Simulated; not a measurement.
# SmBr, HSE06: a self-consistent calculation at fixed positions

Program: an electronic-structure code (development build), plane waves with its own PAW datasets. The cell is a known structure type with other elements put in, at an estimated volume. It was generated, and needn't be a real material.

## Input

Lengths are in Å, energies in eV and positions fractional. Keys for the starting density, mixing and convergence are left out.

```yaml
crystal:
  lattice:
    - [0.0, 3.182921, 3.182921]
    - [3.182921, 0.0, 3.182921]
    - [3.182921, 3.182921, 0.0]
  atoms:
    - { symbol: Sm, position: [0.0, 0.0, 0.0] }
    - { symbol: Br, position: [0.5, 0.5, 0.5] }
kpoints:
  mp_grid: { grid: [3, 3, 3], shift: [0, 0, 0] }
magnetization:
  spin_polarized: false
scf:
  occupations: { method: fermi_dirac, width: 0.1338 }
hamiltonian:
  pseudopotentials: { kind: paw }
  xc: hse06
basis:
  ecutwfc: 420
```

## Result

The hybrid ran on the mesh above. Its free energy and density were then corrected to a 5×5×5 mesh, by adding the change that a PBE run showed between the two meshes.

- Free energy: -11028.6808 eV per cell, -5514.3404 eV per atom (its zero depends on the PAW datasets)
- Valence electrons: 23
- Spin: not polarised

Electrons near each atom are the smooth valence density's integral over a sphere (radii in Å: Sm 1.40, Br 1.40). The spheres may overlap, only waves up to 11 Å⁻¹ are summed, and the values aren't ionic charges.

| Atom | Electrons |
|---|---|
| Sm 1 | 13.76 |
| Br 2 | 6.13 |

Long-wave Fourier components of the smooth valence density, as its integral over the cell times exp(-iG·r), in electrons:

| h k l | d, Å | Re | Im |
|---|---|---|---|
| 0 0 1 | 3.675 | 6.50 | 0.00 |
| 0 1 0 | 3.675 | 6.51 | 0.00 |
| 1 0 0 | 3.675 | 6.50 | 0.00 |
| 1 1 1 | 3.675 | 6.50 | 0.00 |
| 0 1 1 | 3.183 | 12.4 | 0.00 |
| 1 0 1 | 3.183 | 12.4 | 0.00 |
| 1 1 0 | 3.183 | 12.4 | 0.00 |
| 0 1 -1 | 2.251 | 7.67 | 0.00 |
| 1 0 -1 | 2.251 | 7.68 | 0.00 |
| 1 1 2 | 2.251 | 7.68 | 0.00 |
| 1 2 1 | 2.251 | 7.67 | 0.00 |
| 1 -1 0 | 2.251 | 7.67 | 0.00 |
| 2 1 1 | 2.251 | 7.68 | 0.00 |
| 0 1 2 | 1.919 | 4.32 | 0.00 |

A later search on this cell and these settings reached a lower state, so the state above isn't the ground state.
